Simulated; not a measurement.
# Ni4W, r2SCAN: a self-consistent calculation at fixed positions

Program: an electronic-structure code (development build), plane waves with its own PAW datasets. The cell is strained, with displaced atoms. It was generated, and needn't be a real material.

## Input

Lengths are in Å, energies in eV and positions fractional. Keys for the starting density, mixing and convergence are left out.

```yaml
crystal:
  lattice:
    - [-0.02207, -0.126679, 3.558634]
    - [2.971762, -3.002497, 1.86367]
    - [3.058702, 3.067367, -1.899263]
  atoms:
    - { symbol: Ni, position: [0.357401, 0.83343, 0.605055] }
    - { symbol: Ni, position: [0.244848, 0.402054, 0.810373] }
    - { symbol: Ni, position: [0.586562, 0.215499, 0.387293] }
    - { symbol: Ni, position: [0.840998, 0.599029, 0.23017] }
    - { symbol: W, position: [0.947097, 0.039756, 0.979521] }
kpoints:
  mp_grid: { grid: [6, 4, 4], shift: [0.5, 0.0, 0.5] }
magnetization:
  spin_polarized: false
scf:
  occupations: { method: methfessel_paxton, width: 0.0111 }
  lower_state_search: "off"
hamiltonian:
  pseudopotentials: { kind: paw }
  xc: r2scan
basis:
  ecutwfc: 500
```

## Result

- Free energy: -33777.5630 eV per cell, -6755.5126 eV per atom (its zero depends on the PAW datasets)
- Energy extrapolated to zero smearing: -33777.5629 eV per cell
- Valence electrons: 86
- k-points at the start of the run: 48
- Spin: not polarised

Electrons near each atom are the smooth valence density's integral over a sphere (radii in Å: Ni 1.38, W 1.40). The spheres may overlap, only waves up to 11 Å⁻¹ are summed, and the values aren't ionic charges.

| Atom | Electrons |
|---|---|
| Ni 1 | 17.83 |
| Ni 2 | 18.05 |
| Ni 3 | 17.90 |
| Ni 4 | 17.80 |
| W 5 | 12.48 |

Long-wave Fourier components of the smooth valence density, as the integral over the cell of the density times exp(-iG·r), in electrons:

| h k l | d, Å | Re | Im |
|---|---|---|---|
| 0 0 1 | 4.273 | -6.54 | -0.30 |
| 0 1 0 | 4.184 | -4.61 | -4.07 |
| 1 1 -1 | 3.146 | -5.62 | -1.91 |
| 1 0 -1 | 3.075 | -11.4 | 5.59 |
| 1 1 0 | 3.046 | -4.29 | 6.74 |
| 0 1 1 | 3.015 | -6.65 | 0.94 |
| 0 1 -1 | 2.966 | -5.74 | -6.75 |
| 1 0 0 | 2.958 | -5.57 | -3.36 |
| 1 1 -2 | 2.215 | 49.4 | -1.80 |
| 1 0 -2 | 2.200 | -0.56 | 2.08 |
| 1 2 -1 | 2.179 | -8.20 | 0.66 |
| 1 2 0 | 2.154 | 47.7 | -9.70 |
| 0 0 2 | 2.137 | -10.0 | 6.20 |
| 1 1 1 | 2.113 | -4.41 | 7.96 |

This state isn't known to be the ground state. Spin polarisation was switched off, and a magnetic state may lie much lower.
